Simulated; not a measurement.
# F6CdTi, r2SCAN: a self-consistent calculation at fixed positions

Program: an electronic-structure code (development build), plane waves with its own PAW datasets. The cell is strained, with displaced atoms. It was generated, and needn't be a real material.

## Input

Lengths are in Å, energies in eV and positions fractional. Keys for the starting density, mixing and convergence are left out.

```yaml
crystal:
  lattice:
    - [5.35275, 0.079556, -0.154082]
    - [-2.607478, 4.617948, 0.163975]
    - [-2.789381, 1.601382, 4.923833]
  atoms:
    - { symbol: F, position: [0.398718, 0.951926, 0.234405] }
    - { symbol: F, position: [0.015126, 0.186274, 0.221745] }
    - { symbol: F, position: [0.795545, 0.571495, 0.233899] }
    - { symbol: F, position: [0.606477, 0.050617, 0.744593] }
    - { symbol: F, position: [0.973945, 0.800067, 0.809591] }
    - { symbol: F, position: [0.234984, 0.391747, 0.793177] }
    - { symbol: Cd, position: [0.997676, 0.997552, 0.981501] }
    - { symbol: Ti, position: [0.492964, 0.486782, 0.511343] }
kpoints:
  mp_grid: { grid: [4, 4, 4], shift: [0.5, 0.0, 0.0] }
magnetization:
  spin_polarized: false
scf:
  occupations: { method: methfessel_paxton, width: 0.1204 }
  lower_state_search: "off"
hamiltonian:
  pseudopotentials: { kind: paw }
  xc: r2scan
basis:
  ecutwfc: 500
```

## Result

- Free energy: -15627.3838 eV per cell, -1953.4230 eV per atom (its zero depends on the PAW datasets)
- Energy extrapolated to zero smearing: -15627.3886 eV per cell
- Valence electrons: 74
- k-points at the start of the run: 32
- Spin: not polarised

Electrons near each atom are the smooth valence density's integral over a sphere (radii in Å: F 0.96, Cd 1.40, Ti 1.40). The spheres may overlap, only waves up to 11 Å⁻¹ are summed, and the values aren't ionic charges.

| Atom | Electrons |
|---|---|
| F 1 | 6.69 |
| F 2 | 6.65 |
| F 3 | 6.65 |
| F 4 | 6.72 |
| F 5 | 6.85 |
| F 6 | 6.70 |
| Cd 7 | 20.15 |
| Ti 8 | 9.89 |

Long-wave Fourier components of the smooth valence density, as the integral over the cell of the density times exp(-iG·r), in electrons:

| h k l | d, Å | Re | Im |
|---|---|---|---|
| 0 0 1 | 4.809 | 13.7 | 1.95 |
| 1 -1 -1 | 4.448 | 14.5 | -4.83 |
| 1 0 0 | 4.427 | 12.4 | 0.22 |
| 0 1 0 | 4.380 | 13.3 | -1.62 |
| 1 0 -1 | 3.995 | 24.0 | -0.40 |
| 0 1 1 | 3.981 | 22.3 | 3.06 |
| 1 -1 0 | 3.748 | 21.6 | -1.23 |
| 1 -1 -2 | 2.931 | 20.8 | -5.52 |
| 1 0 1 | 2.819 | 24.8 | -0.83 |
| 0 1 -1 | 2.799 | 19.7 | 0.02 |
| 1 1 0 | 2.720 | 8.33 | 1.41 |
| 2 -1 -1 | 2.672 | 3.97 | -0.78 |
| 1 -2 -1 | 2.647 | 2.11 | -0.57 |
| 0 1 2 | 2.496 | -1.86 | 2.78 |

This state isn't known to be the ground state.
